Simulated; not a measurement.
# Tm2Pb6, PBE: a self-consistent calculation at fixed positions

Program: an electronic-structure code (development build), plane waves with its own PAW datasets. The cell matches entry 1522333 of the Crystallography Open Database, at 1.049 times its volume per atom.

## Input

Lengths are in Å, energies in eV and positions fractional. Keys for the starting density, mixing and convergence are left out.

```yaml
crystal:
  lattice:
    - [4.87087098, 0.0, 0.0]
    - [0.0, 9.74174195, 0.0]
    - [0.0, 0.0, 4.87087098]
  atoms:
    - { symbol: Tm, position: [0.0, 0.0, 0.0], spin: 2.0 }
    - { symbol: Tm, position: [0.0, 0.5, 0.0], spin: -2.0 }
    - { symbol: Pb, position: [0.0, 0.25, 0.5], spin: 0.0 }
    - { symbol: Pb, position: [0.0, 0.75, 0.5], spin: 0.0 }
    - { symbol: Pb, position: [0.5, 0.0, 0.5], spin: 0.0 }
    - { symbol: Pb, position: [0.5, 0.5, 0.5], spin: 0.0 }
    - { symbol: Pb, position: [0.5, 0.25, 0.0], spin: 0.0 }
    - { symbol: Pb, position: [0.5, 0.75, 0.0], spin: 0.0 }
kpoints:
  mp_grid: { grid: [4, 2, 4], shift: [0.0, 0.0, 0.0] }
magnetization:
  spin_polarized: true
scf:
  occupations: { method: cold, width: 0.2981 }
hamiltonian:
  pseudopotentials: { kind: paw }
  xc: pbe
basis:
  ecutwfc: 420
```

## Result

- Free energy: -97264.0431 eV per cell, -12158.0054 eV per atom (its zero depends on the PAW datasets)
- Energy extrapolated to zero smearing: -97264.0437 eV per cell
- Valence electrons: 130
- k-points at the start of the run: 20 (the crystal's symmetry wasn't imposed)
- Spin: collinear
- Total spin moment of the cell: about 0.0 μB

Electrons near each atom are the smooth valence density's integral over a sphere (radii in Å: Tm 1.40, Pb 1.40). The spheres may overlap, only waves up to 11 Å⁻¹ are summed, and the values aren't ionic charges. The spin moments are the program's own, from other spheres that don't overlap.

| Atom | Electrons | Spin moment, μB |
|---|---|---|
| Tm 1 | 20.76 | 1.27 |
| Tm 2 | 20.76 | -1.27 |
| Pb 3 | 12.04 | 0.00 |
| Pb 4 | 12.04 | 0.00 |
| Pb 5 | 12.04 | -0.01 |
| Pb 6 | 12.04 | 0.01 |
| Pb 7 | 12.04 | 0.00 |
| Pb 8 | 12.04 | 0.00 |

Long-wave Fourier components of the smooth valence density, as its integral over the cell times exp(-iG·r), in electrons:

| h k l | d, Å | Re | Im |
|---|---|---|---|
| 0 0 1 | 4.871 | 17.2 | 0.00 |
| 1 0 0 | 4.871 | 17.2 | 0.00 |
| 0 2 0 | 4.871 | 17.2 | 0.00 |
| 1 0 1 | 3.444 | 16.7 | 0.00 |
| 1 0 -1 | 3.444 | 16.7 | 0.00 |
| 0 2 1 | 3.444 | 16.7 | 0.00 |
| 0 2 -1 | 3.444 | 16.7 | 0.00 |
| 1 2 0 | 3.444 | 16.7 | 0.00 |
| 1 -2 0 | 3.444 | 16.7 | 0.00 |
| 1 2 1 | 2.812 | 71.9 | 0.00 |
| 1 2 -1 | 2.812 | 71.9 | 0.00 |
| 1 -2 1 | 2.812 | 71.9 | 0.00 |
| 1 -2 -1 | 2.812 | 71.9 | 0.00 |
| 0 0 2 | 2.435 | 62.3 | 0.00 |

This state isn't known to be the ground state. An open f shell has many self-consistent states, and a run often ends in a higher one.
